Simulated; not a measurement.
# PtF6Hg, PBE: a self-consistent calculation at fixed positions

Program: an electronic-structure code (development build), plane waves with its own PAW datasets. The cell is a known structure type with other elements put in, then strained and with its atoms displaced. It was generated, and needn't be a real material.

## Input

Lengths are in Å, energies in eV and positions fractional. Keys for the starting density, mixing and convergence are left out.

```yaml
crystal:
  lattice:
    - [2.58195, 4.543853, 0.007921]
    - [-2.598752, 4.553554, 0.004334]
    - [0.008919, -3.025925, 4.70116]
  atoms:
    - { symbol: Pt, position: [0.021658, 0.010128, 0.009208] }
    - { symbol: F, position: [0.234953, 0.62742, 0.732218] }
    - { symbol: F, position: [0.86586, 0.208594, 0.714763] }
    - { symbol: F, position: [0.640956, 0.885419, 0.75655] }
    - { symbol: F, position: [0.77412, 0.343337, 0.237557] }
    - { symbol: F, position: [0.134895, 0.749104, 0.239061] }
    - { symbol: F, position: [0.365088, 0.133186, 0.257418] }
    - { symbol: Hg, position: [0.560955, 0.493063, 0.533657] }
kpoints:
  mp_grid: { grid: [4, 4, 4], shift: [0.0, 0.0, 0.0] }
magnetization:
  spin_polarized: false
scf:
  occupations: { method: fermi_dirac }
  lower_state_search: "off"
hamiltonian:
  pseudopotentials: { kind: paw }
  xc: pbe
basis:
  ecutwfc: 420
```

## Result

- Free energy: -31177.9588 eV per cell, -3897.2449 eV per atom (its zero depends on the PAW datasets)
- Energy extrapolated to zero smearing: -31177.9584 eV per cell
- Valence electrons: 80
- k-points at the start of the run: 36
- Spin: not polarised

Electrons near each atom are the smooth valence density's integral over a sphere (radii in Å: Pt 1.40, F 0.96, Hg 1.40). The spheres may overlap, only waves up to 11 Å⁻¹ are summed, and the values aren't ionic charges.

| Atom | Electrons |
|---|---|
| Pt 1 | 17.46 |
| F 2 | 6.71 |
| F 3 | 6.87 |
| F 4 | 6.74 |
| F 5 | 6.80 |
| F 6 | 6.68 |
| F 7 | 6.75 |
| Hg 8 | 19.21 |

Long-wave Fourier components of the smooth valence density, as its integral over the cell times exp(-iG·r), in electrons:

| h k l | d, Å | Re | Im |
|---|---|---|---|
| 0 0 1 | 4.705 | -2.84 | 2.38 |
| 1 1 -1 | 4.326 | 0.19 | -0.12 |
| 0 1 0 | 4.295 | 0.65 | -2.49 |
| 1 0 0 | 4.286 | 0.73 | 3.97 |
| 1 1 0 | 3.828 | 32.3 | -4.55 |
| 0 1 -1 | 3.800 | 32.5 | 3.57 |
| 1 0 -1 | 3.787 | 32.3 | -2.97 |
| 1 1 -2 | 2.784 | 16.9 | 2.41 |
| 0 1 1 | 2.779 | 15.9 | -1.12 |
| 1 0 1 | 2.779 | 13.5 | -8.47 |
| 1 2 -1 | 2.621 | 6.38 | -3.21 |
| 2 1 -1 | 2.613 | 5.90 | -7.19 |
| 1 -1 0 | 2.590 | 5.00 | -3.27 |
| 1 1 1 | 2.402 | -3.51 | 3.46 |

This state isn't known to be the ground state.
